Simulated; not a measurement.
# Se4Ge4, BLYP: a self-consistent calculation at fixed positions

Program: an electronic-structure code (development build), plane waves with its own PAW datasets. The cell is a known structure type with other elements put in, at an estimated volume, with no exact symmetry. It was generated, and needn't be a real material.

## Input

Lengths are in Å, energies in eV and positions fractional. Keys for the starting density, mixing and convergence are left out.

```yaml
crystal:
  lattice:
    - [11.19069446, -0.06565056, -0.34507025]
    - [-0.02283817, 3.84019216, 0.03323233]
    - [-0.1415383, 0.03918364, 4.41893027]
  atoms:
    - { symbol: Se, position: [0.848945, 0.219614, 0.486128] }
    - { symbol: Se, position: [0.647029, 0.750231, 0.981618] }
    - { symbol: Se, position: [0.353937, 0.256009, 0.011639] }
    - { symbol: Se, position: [0.155683, 0.743537, 0.492406] }
    - { symbol: Ge, position: [0.126961, 0.244735, 0.12986] }
    - { symbol: Ge, position: [0.388264, 0.746961, 0.6364] }
    - { symbol: Ge, position: [0.625252, 0.245206, 0.383452] }
    - { symbol: Ge, position: [0.880818, 0.759053, 0.871522] }
kpoints:
  mp_grid: { grid: [2, 5, 4], shift: [0.0, 0.5, 0.0] }
magnetization:
  spin_polarized: false
scf:
  occupations: { method: cold, width: 0.0977 }
  lower_state_search: "off"
hamiltonian:
  pseudopotentials: { kind: paw }
  xc: blyp
basis:
  ecutwfc: 420
```

## Result

- Free energy: -39142.8023 eV per cell, -4892.8503 eV per atom (its zero depends on the PAW datasets)
- Energy extrapolated to zero smearing: -39142.8023 eV per cell
- Valence electrons: 120
- k-points at the start of the run: 22
- Spin: not polarised

Electrons near each atom are the smooth valence density's integral over a sphere (radii in Å: Se 1.40, Ge 1.40). The spheres may overlap, only waves up to 11 Å⁻¹ are summed, and the values aren't ionic charges.

| Atom | Electrons |
|---|---|
| Se 1 | 15.10 |
| Se 2 | 15.04 |
| Se 3 | 15.07 |
| Se 4 | 15.10 |
| Ge 5 | 12.72 |
| Ge 6 | 12.66 |
| Ge 7 | 12.68 |
| Ge 8 | 12.65 |

Long-wave Fourier components of the smooth valence density, as its integral over the cell times exp(-iG·r), in electrons:

| h k l | d, Å | Re | Im |
|---|---|---|---|
| 1 0 0 | 11.173 | -1.60 | 0.17 |
| 2 0 0 | 5.587 | -14.7 | 0.11 |
| 0 0 1 | 4.412 | -0.26 | -0.30 |
| 1 0 -1 | 4.194 | -5.58 | 1.13 |
| 1 0 1 | 4.019 | -9.57 | -3.34 |
| 0 1 0 | 3.840 | 2.49 | 0.20 |
| 3 0 0 | 3.724 | -2.42 | 0.21 |
| 1 -1 0 | 3.643 | 1.93 | 3.55 |
| 1 1 0 | 3.619 | 1.92 | 2.79 |
| 2 0 -1 | 3.573 | 28.5 | -1.56 |
| 2 0 1 | 3.361 | -25.4 | 3.29 |
| 2 -1 0 | 3.181 | -3.71 | -0.05 |
| 2 1 0 | 3.148 | 2.82 | 3.57 |
| 3 0 -1 | 2.938 | 23.7 | -1.81 |

This state isn't known to be the ground state.
